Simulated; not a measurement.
# ErO3, r2SCAN: a self-consistent calculation at fixed positions

Program: an electronic-structure code (development build), plane waves with its own PAW datasets. The system is an isolated atom, molecule or cluster in a periodic box.

## Input

Lengths are in Å, energies in eV and positions fractional. Keys for the starting density, mixing and convergence are left out.

```yaml
crystal:
  lattice:
    - [10.644553, 0.0, 0.0]
    - [0.0, 11.022655, 0.0]
    - [0.0, 0.0, 9.909191]
  atoms:
    - { symbol: Er, position: [0.48064225, 0.494738248, 0.510713906], spin: 3 }
    - { symbol: O, position: [0.640527562, 0.482247197, 0.613851067] }
    - { symbol: O, position: [0.418875889, 0.347141746, 0.386148933] }
    - { symbol: O, position: [0.359472438, 0.652858254, 0.526584473] }
kpoints:
  mp_grid: { grid: [1, 1, 1], shift: [0.0, 0.0, 0.0] }
magnetization:
  spin_polarized: true
scf:
  occupations: { method: gaussian, width: 0.0137 }
hamiltonian:
  pseudopotentials: { kind: paw }
  xc: r2scan
basis:
  ecutwfc: 500
```

## Result

- Free energy: -13798.7259 eV per cell, -3449.6815 eV per atom (its zero depends on the PAW datasets)
- Energy extrapolated to zero smearing: -13798.7259 eV per cell
- Valence electrons: 40
- k-points at the start of the run: 1
- Spin: collinear
- Total spin moment of the cell: about 6.0 μB

Electrons near each atom are the smooth valence density's integral over a sphere (radii in Å: Er 1.40, O 0.95). The spheres may overlap, only waves up to 11 Å⁻¹ are summed, and the values aren't ionic charges. The spin moments are the program's own, from other spheres that don't overlap.

| Atom | Electrons | Spin moment, μB |
|---|---|---|
| Er 1 | 20.12 | 2.92 |
| O 2 | 5.45 | 0.76 |
| O 3 | 5.37 | 0.90 |
| O 4 | 5.35 | 0.94 |

Long-wave Fourier components of the smooth valence density, as its integral over the cell times exp(-iG·r), in electrons:

| h k l | d, Å | Re | Im |
|---|---|---|---|
| 0 1 0 | 11.023 | -33.4 | -1.37 |
| 1 0 0 | 10.645 | -33.2 | -5.47 |
| 0 0 1 | 9.909 | -35.3 | 2.38 |
| 1 1 0 | 7.657 | 30.2 | 4.30 |
| 1 -1 0 | 7.657 | 26.5 | -0.24 |
| 0 1 1 | 7.369 | 26.2 | -3.59 |
| 0 1 -1 | 7.369 | 33.4 | 3.57 |
| 1 0 1 | 7.253 | 25.6 | 4.68 |
| 1 0 -1 | 7.253 | 33.8 | 6.59 |
| 1 1 1 | 6.059 | -21.4 | 0.89 |
| 1 1 -1 | 6.059 | -34.2 | -8.32 |
| 1 -1 1 | 6.059 | -22.9 | -1.96 |
| 1 -1 -1 | 6.059 | -24.0 | -1.17 |
| 0 2 0 | 5.511 | 20.0 | 2.52 |

This state isn't known to be the ground state.
